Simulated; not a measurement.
# Hf2Cr4, PBE0: a self-consistent calculation at fixed positions

Program: an electronic-structure code (development build), plane waves with its own PAW datasets. The cell is a known structure type with other elements put in, at an estimated volume. It was generated, and needn't be a real material.

## Input

Lengths are in Å, energies in eV and positions fractional. Keys for the starting density, mixing and convergence are left out.

```yaml
crystal:
  lattice:
    - [0.0, 3.528589, 3.528589]
    - [3.528589, 0.0, 3.528589]
    - [3.528589, 3.528589, 0.0]
  atoms:
    - { symbol: Hf, position: [0.0, 0.0, 0.0], spin: 0.0 }
    - { symbol: Hf, position: [0.25, 0.25, 0.25], spin: 0.0 }
    - { symbol: Cr, position: [0.625, 0.625, 0.625], spin: 3.0 }
    - { symbol: Cr, position: [0.125, 0.625, 0.625], spin: 3.0 }
    - { symbol: Cr, position: [0.625, 0.625, 0.125], spin: 3.0 }
    - { symbol: Cr, position: [0.625, 0.125, 0.625], spin: 3.0 }
kpoints:
  mp_grid: { grid: [5, 5, 5], shift: [0, 0, 0] }
magnetization:
  spin_polarized: true
scf:
  occupations: { method: fermi_dirac, width: 0.0299 }
hamiltonian:
  pseudopotentials: { kind: paw }
  xc: pbe0
basis:
  ecutwfc: 420
```

## Result

- Free energy: -44943.5709 eV per cell, -7490.5952 eV per atom (its zero depends on the PAW datasets)
- Energy extrapolated to zero smearing: -44943.5709 eV per cell
- Valence electrons: 108
- k-points at the start of the run: 10
- Spin: collinear
- Total spin moment of the cell: about 0.0 μB

Electrons near each atom are the smooth valence density's integral over a sphere (radii in Å: Hf 1.40, Cr 1.40). The spheres may overlap, only waves up to 11 Å⁻¹ are summed, and the values aren't ionic charges. The spin moments are the program's own, from other spheres that don't overlap.

| Atom | Electrons | Spin moment, μB |
|---|---|---|
| Hf 1 | 24.14 | 0.01 |
| Hf 2 | 24.14 | 0.01 |
| Cr 3 | 13.83 | 2.81 |
| Cr 4 | 13.83 | -2.83 |
| Cr 5 | 13.83 | 2.81 |
| Cr 6 | 13.83 | -2.83 |

Long-wave Fourier components of the smooth valence density, as its integral over the cell times exp(-iG·r), in electrons:

| h k l | d, Å | Re | Im |
|---|---|---|---|
| 0 1 0 | 4.074 | 4.80 | -4.80 |
| 1 0 0 | 4.074 | 4.80 | -4.80 |
| 0 0 1 | 4.074 | 4.80 | -4.80 |
| 1 1 1 | 4.074 | 4.80 | 4.80 |
| 1 -1 0 | 2.495 | 30.1 | 0.00 |
| 0 1 -1 | 2.495 | 30.2 | 0.00 |
| 1 0 -1 | 2.495 | 30.2 | 0.00 |
| 1 2 1 | 2.495 | 30.2 | 0.00 |
| 2 1 1 | 2.495 | 30.2 | 0.00 |
| 1 1 2 | 2.495 | 30.2 | 0.00 |
| 0 2 1 | 2.128 | 22.9 | 22.9 |
| 1 1 -1 | 2.128 | 22.9 | -22.9 |
| 1 2 0 | 2.128 | 23.0 | 23.0 |
| 1 -1 1 | 2.128 | 22.9 | -22.9 |

This state isn't known to be the ground state.
